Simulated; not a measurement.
# Ru, PBEsol with spin-orbit coupling: a self-consistent calculation at fixed positions

Program: an electronic-structure code (development build), plane waves with its own PAW datasets. The cell is a known structure type with other elements put in, then strained and with its atoms displaced. It was generated, and needn't be a real material.

## Input

Lengths are in Å, energies in eV and positions fractional. Keys for the starting density, mixing and convergence are left out.

```yaml
crystal:
  lattice:
    - [0.008034, 1.950085, 1.93768]
    - [1.982548, -0.033491, 1.979205]
    - [1.934483, 1.943544, 0.014574]
  atoms:
    - { symbol: Ru, position: [0.982024, 0.017795, 0.003186], spin: 2, spin_axis: [0.70544, 0.70875, 0.00531] }
kpoints:
  mp_grid: { grid: [8, 8, 8], shift: [0.5, 0.5, 0.5] }
magnetization:
  noncollinear: true
  spin_orbit: true
scf:
  occupations: { method: fermi_dirac, width: 0.0204 }
hamiltonian:
  pseudopotentials: { kind: paw_fr }
  xc: pbesol
basis:
  ecutwfc: 420
```

## Result

- Free energy: -5817.7560 eV per cell, -5817.7560 eV per atom (its zero depends on the PAW datasets)
- Energy extrapolated to zero smearing: -5817.7552 eV per cell
- Valence electrons: 16
- k-points at the start of the run: 256
- Spin: spinor wavefunctions, with every site's spin moment under 0.01 μB

Electrons near each atom are the smooth valence density's integral over a sphere (radii in Å: Ru 1.40). The spheres may overlap, only waves up to 11 Å⁻¹ are summed, and the values aren't ionic charges.

| Atom | Electrons |
|---|---|
| Ru 1 | 15.14 |

Long-wave Fourier components of the smooth valence density, as its integral over the cell times exp(-iG·r), in electrons:

| h k l | d, Å | Re | Im |
|---|---|---|---|
| 0 1 0 | 2.306 | 7.05 | -0.79 |
| 1 1 1 | 2.255 | 6.87 | -0.13 |
| 1 0 0 | 2.242 | 6.76 | 0.77 |
| 0 0 1 | 2.232 | 6.76 | -0.14 |
| 1 0 1 | 1.963 | 5.52 | 0.51 |
| 0 1 1 | 1.954 | 5.45 | -0.72 |
| 1 1 0 | 1.950 | 5.48 | 0.01 |
| 1 2 1 | 1.400 | 2.53 | -0.33 |
| 1 -1 0 | 1.399 | 2.48 | 0.57 |
| 0 1 -1 | 1.393 | 2.50 | -0.23 |
| 2 1 1 | 1.375 | 2.39 | 0.23 |
| 1 1 2 | 1.371 | 2.38 | -0.09 |
| 1 0 -1 | 1.361 | 2.30 | 0.31 |
| 1 -1 1 | 1.197 | 1.36 | 0.28 |

This state isn't known to be the ground state.
